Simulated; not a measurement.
# Ga2CdS3Zn, HSE06: a self-consistent calculation at fixed positions

Program: an electronic-structure code (development build), plane waves with its own PAW datasets. The cell is a crystal's, with a point defect. It was generated, and needn't be a real material.

## Input

Lengths are in Å, energies in eV and positions fractional. Keys for the starting density, mixing and convergence are left out.

```yaml
crystal:
  lattice:
    - [0.044046, 5.553357, 0.022031]
    - [5.453951, 0.044046, -0.133896]
    - [2.869951, 2.7788, -5.149558]
  atoms:
    - { symbol: Ga, position: [0.515268, 0.5061, 0.986819] }
    - { symbol: Ga, position: [0.755888, 0.255429, 0.503791] }
    - { symbol: Cd, position: [0.998958, 0.992652, 0.006534] }
    - { symbol: S, position: [0.429042, 0.418596, 0.716995] }
    - { symbol: Zn, position: [0.592231, 0.131141, 0.268909] }
    - { symbol: S, position: [0.870435, 0.847321, 0.731078] }
    - { symbol: S, position: [0.119313, 0.614611, 0.289411] }
kpoints:
  mp_grid: { grid: [2, 2, 2], shift: [0, 0, 0] }
magnetization:
  spin_polarized: false
scf:
  occupations: { method: fermi_dirac }
hamiltonian:
  pseudopotentials: { kind: paw }
  xc: hse06
basis:
  ecutwfc: 420
```

## Result

The hybrid ran on the mesh above. Its free energy and density were then corrected to a 4×4×4 mesh, by adding the change that a PBE run showed between the two meshes.

- Free energy: -21852.6632 eV per cell, -3121.8090 eV per atom (its zero depends on the PAW datasets)
- Valence electrons: 76
- k-points at the start of the run: 8
- Spin: not polarised

Electrons near each atom are the smooth valence density's integral over a sphere (radii in Å: Ga 1.40, Cd 1.40, S 1.32, Zn 1.40). The spheres may overlap, only waves up to 11 Å⁻¹ are summed, and the values aren't ionic charges.

| Atom | Electrons |
|---|---|
| Ga 1 | 12.45 |
| Ga 2 | 12.41 |
| Cd 3 | 18.82 |
| S 4 | 5.43 |
| Zn 5 | 11.33 |
| S 6 | 5.47 |
| S 7 | 5.41 |

Long-wave Fourier components of the smooth valence density, as its integral over the cell times exp(-iG·r), in electrons:

| h k l | d, Å | Re | Im |
|---|---|---|---|
| 0 0 1 | 5.089 | 13.2 | -5.34 |
| 0 1 1 | 4.903 | 0.86 | 5.79 |
| 1 0 0 | 4.892 | 0.01 | 16.1 |
| 1 0 1 | 4.857 | 7.15 | -6.85 |
| 0 1 0 | 4.710 | 7.66 | -12.9 |
| 1 1 1 | 3.921 | 21.7 | 0.70 |
| 1 -1 0 | 3.858 | 9.80 | -4.19 |
| 1 1 2 | 3.150 | 31.3 | -17.8 |
| 1 -1 -1 | 3.135 | 34.5 | -17.5 |
| 1 1 0 | 3.064 | 31.2 | 15.3 |
| 1 -1 1 | 3.017 | 30.9 | 15.0 |
| 0 1 2 | 2.945 | 1.15 | -5.90 |
| 1 0 -1 | 2.906 | 2.69 | -11.4 |
| 1 0 2 | 2.884 | 10.1 | 3.36 |

This state isn't known to be the ground state.
